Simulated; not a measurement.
# YV2O8K3, r2SCAN +U: a self-consistent calculation at fixed positions

Program: an electronic-structure code (development build), plane waves with its own PAW datasets. The cell is disordered. It was generated, and needn't be a real material.

## Input

Lengths are in Å, energies in eV and positions fractional. Keys for the starting density, mixing and convergence are left out.

```yaml
crystal:
  lattice:
    - [7.655705, 0.250114, -0.224294]
    - [-0.777605, 5.24665, 3.683416]
    - [-1.205799, -1.030779, 5.362]
  atoms:
    - { symbol: "Y", position: [0.737691, 0.872765, 0.193811] }
    - { symbol: V, position: [0.755906, 0.381771, 0.810401] }
    - { symbol: V, position: [0.097299, 0.146987, 0.191499] }
    - { symbol: O, position: [0.86333, 0.468434, 0.426587] }
    - { symbol: O, position: [0.604707, 0.996583, 0.483771] }
    - { symbol: O, position: [0.677073, 0.721817, 0.800252] }
    - { symbol: O, position: [0.777548, 0.281403, 0.266172] }
    - { symbol: O, position: [0.469902, 0.274811, 0.900221] }
    - { symbol: O, position: [0.449901, 0.051167, 0.790129] }
    - { symbol: O, position: [0.380675, 0.901134, 0.097873] }
    - { symbol: O, position: [0.258875, 0.24782, 0.654094] }
    - { symbol: K, position: [0.055503, 0.691276, 0.00299] }
    - { symbol: K, position: [0.467361, 0.404159, 0.285724] }
    - { symbol: K, position: [0.331358, 0.707335, 0.591358] }
kpoints:
  mp_grid: { grid: [3, 3, 4], shift: [0.0, 0.5, 0.0] }
magnetization:
  spin_polarized: false
scf:
  occupations: { method: fermi_dirac, width: 0.0927 }
  lower_state_search: "off"
hamiltonian:
  pseudopotentials: { kind: paw }
  xc: r2scan
  hubbard:
    projectors: all-electron-ortho-atomic
    sites: [{ species: V, l: d, u_eff: 3.23 }]
basis:
  ecutwfc: 500
```

## Result

- Free energy: -18842.3281 eV per cell, -1345.8806 eV per atom (its zero depends on the PAW datasets)
- Energy extrapolated to zero smearing: -18842.2070 eV per cell
- Valence electrons: 112
- k-points at the start of the run: 19
- Spin: not polarised

Electrons near each atom are the smooth valence density's integral over a sphere (radii in Å: Y 1.40, V 1.40, O 0.95, K 1.40). The spheres may overlap, only waves up to 11 Å⁻¹ are summed, and the values aren't ionic charges.

| Atom | Electrons |
|---|---|
| Y 1 | 8.63 |
| V 2 | 11.64 |
| V 3 | 11.62 |
| O 4 | 5.45 |
| O 5 | 5.36 |
| O 6 | 5.45 |
| O 7 | 5.40 |
| O 8 | 5.43 |
| O 9 | 5.34 |
| O 10 | 5.42 |
| O 11 | 5.36 |
| K 12 | 7.87 |
| K 13 | 7.92 |
| K 14 | 7.89 |

Eigenvalues of the Hubbard occupation matrices (for one spin):

- V 2 3d: 0.06 0.10 0.16 0.48 0.93
- V 3 3d: 0.02 0.02 0.05 0.87 0.92

Long-wave Fourier components of the smooth valence density, as its integral over the cell times exp(-iG·r), in electrons:

| h k l | d, Å | Re | Im |
|---|---|---|---|
| 1 0 0 | 7.421 | -12.7 | 9.37 |
| 0 1 0 | 5.851 | 0.89 | -11.3 |
| 0 0 1 | 4.936 | 7.98 | -4.15 |
| 0 1 1 | 4.892 | 1.78 | -7.96 |
| 1 0 -1 | 4.617 | 4.46 | 12.9 |
| 1 -1 0 | 4.607 | -6.34 | -8.90 |
| 1 -1 -1 | 4.593 | -8.91 | -1.15 |
| 1 1 0 | 4.582 | -5.59 | -9.92 |
| 1 0 1 | 3.740 | 5.12 | -11.9 |
| 1 1 1 | 3.714 | 0.58 | -4.70 |
| 2 0 0 | 3.710 | -8.53 | 2.62 |
| 2 0 -1 | 3.350 | 11.9 | 2.10 |
| 2 -1 -1 | 3.346 | -1.23 | 7.13 |
| 0 1 -1 | 3.183 | 6.73 | 9.20 |

This state isn't known to be the ground state.
